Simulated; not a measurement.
# SrO3V, r2SCAN with spin-orbit coupling: a self-consistent calculation at fixed positions

Program: an electronic-structure code (development build), plane waves with its own PAW datasets. The cell is a known structure type with other elements put in, then strained and with its atoms displaced. It was generated, and needn't be a real material.

## Input

Lengths are in Å, energies in eV and positions fractional. Keys for the starting density, mixing and convergence are left out.

```yaml
crystal:
  lattice:
    - [3.810237, -0.083889, 0.020251]
    - [-0.083889, 3.973232, 0.020002]
    - [0.020251, 0.020002, 3.707699]
  atoms:
    - { symbol: Sr, position: [0.99733, 0.005426, 0.015703] }
    - { symbol: O, position: [0.513467, 0.486733, 0.966503] }
    - { symbol: O, position: [0.013456, 0.488949, 0.49223] }
    - { symbol: O, position: [0.501807, 0.023296, 0.532643] }
    - { symbol: V, position: [0.507333, 0.46675, 0.484597], spin: 2, spin_axis: [-0.83805, 0.3301, -0.43441] }
kpoints:
  mp_grid: { grid: [5, 5, 5], shift: [0.5, 0.5, 0.0] }
magnetization:
  noncollinear: true
  spin_orbit: true
scf:
  occupations: { method: gaussian, width: 0.075 }
hamiltonian:
  pseudopotentials: { kind: paw_fr }
  xc: r2scan
basis:
  ecutwfc: 500
```

## Result

- Free energy: -8179.4577 eV per cell, -1635.8915 eV per atom (its zero depends on the PAW datasets)
- Energy extrapolated to zero smearing: -8179.4545 eV per cell
- Valence electrons: 41
- k-points at the start of the run: 125
- Spin: spinor wavefunctions
- Total spin moment of the cell: about (-0.8, 0.3, -0.4) μB

Electrons near each atom are the smooth valence density's integral over a sphere (radii in Å: Sr 1.40, O 0.95, V 1.40). The spheres may overlap, only waves up to 11 Å⁻¹ are summed, and the values aren't ionic charges. The spin moments are the program's own, under a smooth weight round each atom that overlaps its neighbours', so an atom can show some of a neighbour's spin and they needn't add up to the total.

| Atom | Electrons | Spin moment (x, y, z), μB |
|---|---|---|
| Sr 1 | 8.09 | 0.00, 0.00, 0.00 |
| O 2 | 5.83 | -0.10, 0.04, -0.05 |
| O 3 | 5.79 | -0.07, 0.03, -0.04 |
| O 4 | 5.80 | -0.11, 0.04, -0.06 |
| V 5 | 13.89 | -0.74, 0.29, -0.39 |

Long-wave Fourier components of the smooth valence density, as its integral over the cell times exp(-iG·r), in electrons:

| h k l | d, Å | Re | Im |
|---|---|---|---|
| 0 1 0 | 3.970 | -8.52 | -3.79 |
| 1 0 0 | 3.807 | -8.61 | 0.59 |
| 0 0 1 | 3.707 | -8.56 | 0.37 |
| 1 -1 0 | 2.809 | 7.49 | -2.42 |
| 0 1 1 | 2.724 | 7.48 | 2.51 |
| 0 1 -1 | 2.695 | 7.37 | 1.51 |
| 1 1 0 | 2.691 | 7.31 | 1.90 |
| 1 0 1 | 2.671 | 7.23 | -1.22 |
| 1 0 -1 | 2.642 | 7.24 | 1.97 |
| 1 -1 1 | 2.240 | 7.21 | 0.43 |
| 1 -1 -1 | 2.239 | 7.01 | 1.83 |
| 1 1 1 | 2.193 | 6.82 | -2.35 |
| 1 1 -1 | 2.162 | 6.66 | -0.99 |
| 0 2 0 | 1.985 | 16.3 | 2.16 |

This state isn't known to be the ground state.
